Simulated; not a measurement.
# Pd6Pb4As2, a composed functional: a self-consistent calculation at fixed positions

Program: an electronic-structure code (development build), plane waves with its own PAW datasets. The cell is disordered. It was generated, and needn't be a real material.

## Input

Lengths are in Å, energies in eV and positions fractional. Keys for the starting density, mixing and convergence are left out.

```yaml
crystal:
  lattice:
    - [5.571655, 4.507298, 1.488367]
    - [-1.779437, 5.269245, 1.297611]
    - [1.112145, -0.208644, 6.375977]
  atoms:
    - { symbol: Pd, position: [0.612268, 0.474675, 0.825126] }
    - { symbol: Pd, position: [0.852591, 0.214665, 0.443761] }
    - { symbol: Pb, position: [0.319361, 0.028093, 0.82443] }
    - { symbol: Pb, position: [0.039491, 0.832903, 0.137991] }
    - { symbol: Pb, position: [0.87772, 0.488547, 0.050819] }
    - { symbol: Pb, position: [0.726788, 0.947991, 0.822243] }
    - { symbol: As, position: [0.053358, 0.37349, 0.631884] }
    - { symbol: As, position: [0.124928, 0.862387, 0.622441] }
    - { symbol: Pd, position: [0.701121, 0.748378, 0.444932] }
    - { symbol: Pd, position: [0.410542, 0.796005, 0.235815] }
    - { symbol: Pd, position: [0.416154, 0.413247, 0.547083] }
    - { symbol: Pd, position: [0.251103, 0.313353, 0.1778] }
kpoints:
  mp_grid: { grid: [3, 4, 3], shift: [0.5, 0.0, 0.5] }
magnetization:
  spin_polarized: false
scf:
  occupations: { method: cold, width: 0.0458 }
  lower_state_search: "off"
hamiltonian:
  pseudopotentials: { kind: paw }
  xc: { exchange: { pbe: 0.57, slater: 0.43 }, correlation: vwn5 }
basis:
  ecutwfc: 420
```

## Result

- Free energy: -98694.4550 eV per cell, -8224.5379 eV per atom (its zero depends on the PAW datasets)
- Energy extrapolated to zero smearing: -98694.4544 eV per cell
- Valence electrons: 194
- k-points at the start of the run: 19
- Spin: not polarised

Electrons near each atom are the smooth valence density's integral over a sphere (radii in Å: Pd 1.40, Pb 1.40, As 1.40). The spheres may overlap, only waves up to 11 Å⁻¹ are summed, and the values aren't ionic charges.

| Atom | Electrons |
|---|---|
| Pd 1 | 17.27 |
| Pd 2 | 17.37 |
| Pb 3 | 12.30 |
| Pb 4 | 12.20 |
| Pb 5 | 12.27 |
| Pb 6 | 12.23 |
| As 7 | 14.11 |
| As 8 | 14.13 |
| Pd 9 | 17.26 |
| Pd 10 | 17.24 |
| Pd 11 | 17.25 |
| Pd 12 | 17.20 |

Long-wave Fourier components of the smooth valence density, as its integral over the cell times exp(-iG·r), in electrons:

| h k l | d, Å | Re | Im |
|---|---|---|---|
| 1 0 0 | 6.505 | 0.16 | -1.74 |
| 0 0 1 | 6.152 | -19.4 | 5.02 |
| 0 1 0 | 5.287 | -11.8 | 1.47 |
| 1 0 1 | 5.271 | -11.8 | -9.66 |
| 1 1 0 | 5.077 | 0.26 | -18.4 |
| 1 1 1 | 4.493 | -17.6 | 5.38 |
| 0 1 1 | 4.063 | 13.4 | 4.89 |
| 0 1 -1 | 3.959 | -7.94 | 6.43 |
| 1 0 -1 | 3.949 | 7.75 | -2.76 |
| 1 -1 0 | 3.535 | 17.3 | 2.37 |
| 1 1 -1 | 3.516 | -8.79 | -12.0 |
| 2 1 1 | 3.415 | -1.91 | 6.95 |
| 2 1 0 | 3.350 | 4.48 | 5.42 |
| 2 0 1 | 3.282 | 25.5 | 2.59 |

This state isn't known to be the ground state.
